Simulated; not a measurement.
# Pr4Au2P4O2, a composed functional: a self-consistent calculation at fixed positions

Program: an electronic-structure code (development build), plane waves with its own PAW datasets. The cell is a slab in vacuum. It was generated, and needn't be a real material.

## Input

Lengths are in Å, energies in eV and positions fractional. Keys for the starting density, mixing and convergence are left out.

```yaml
crystal:
  lattice:
    - [7.80635, 0.0, 0.0]
    - [-2.697548, -9.499657, 0.0]
    - [0.0, 0.0, 19.84102771]
  atoms:
    - { symbol: Pr, position: [0.967154, 0.579628, 0.48498711] }
    - { symbol: Pr, position: [0.069036, 0.224479, 0.4648161] }
    - { symbol: Pr, position: [0.644634, 0.001628, 0.57159477] }
    - { symbol: Pr, position: [0.405492, 0.532196, 0.54169798] }
    - { symbol: Au, position: [0.727153, 0.806215, 0.4641313] }
    - { symbol: Au, position: [0.313225, 0.016554, 0.47575226] }
    - { symbol: P, position: [0.315521, 0.797808, 0.52784423] }
    - { symbol: P, position: [0.739528, 0.998963, 0.42840523] }
    - { symbol: P, position: [0.671025, 0.313045, 0.55512272] }
    - { symbol: P, position: [0.370294, 0.221435, 0.5517341] }
    - { symbol: O, position: [0.966883, 0.107516, 0.56508659] }
    - { symbol: O, position: [0.138293, 0.419233, 0.5346399] }
kpoints:
  mp_grid: { grid: [3, 2, 1], shift: [0.0, 0.5, 0.0] }
magnetization:
  spin_polarized: false
scf:
  occupations: { method: gaussian, width: 0.0347 }
  lower_state_search: "off"
hamiltonian:
  pseudopotentials: { kind: paw }
  xc: { exchange: rpbe, correlation: vwn5 }
efield:
  axis: 3
  dipole_correction: true
basis:
  ecutwfc: 420
```

## Result

- Free energy: -58820.1815 eV per cell, -4901.6818 eV per atom (its zero depends on the PAW datasets)
- Energy extrapolated to zero smearing: -58820.1404 eV per cell
- Valence electrons: 122
- k-points at the start of the run: 3
- Spin: not polarised

Electrons near each atom are the smooth valence density's integral over a sphere (radii in Å: Pr 1.40, Au 1.40, P 1.39, O 0.95). The spheres may overlap, only waves up to 11 Å⁻¹ are summed, and the values aren't ionic charges.

| Atom | Electrons |
|---|---|
| Pr 1 | 10.35 |
| Pr 2 | 10.46 |
| Pr 3 | 10.38 |
| Pr 4 | 10.54 |
| Au 5 | 18.15 |
| Au 6 | 17.88 |
| P 7 | 4.51 |
| P 8 | 5.09 |
| P 9 | 4.36 |
| P 10 | 4.50 |
| O 11 | 5.51 |
| O 12 | 5.70 |

Long-wave Fourier components of the smooth valence density, as its integral over the cell times exp(-iG·r), in electrons:

| h k l | d, Å | Re | Im |
|---|---|---|---|
| 0 0 1 | 19.841 | -115 | 3.41 |
| 0 0 2 | 9.921 | 97.3 | -5.19 |
| 0 1 0 | 9.500 | 20.9 | 0.40 |
| 0 1 1 | 8.568 | -13.4 | -4.05 |
| 0 1 -1 | 8.568 | -24.2 | 1.98 |
| 1 0 0 | 7.510 | -1.91 | -0.87 |
| 1 0 1 | 7.023 | 2.72 | -2.92 |
| 1 0 -1 | 7.023 | -0.18 | 7.09 |
| 1 -1 0 | 6.875 | 6.79 | 17.7 |
| 0 1 2 | 6.861 | 3.65 | 8.79 |
| 0 1 -2 | 6.861 | 23.1 | -3.39 |
| 0 0 3 | 6.614 | -72.5 | 4.33 |
| 1 -1 1 | 6.496 | -10.4 | -19.2 |
| 1 -1 -1 | 6.496 | -2.78 | -12.1 |

This state isn't known to be the ground state.
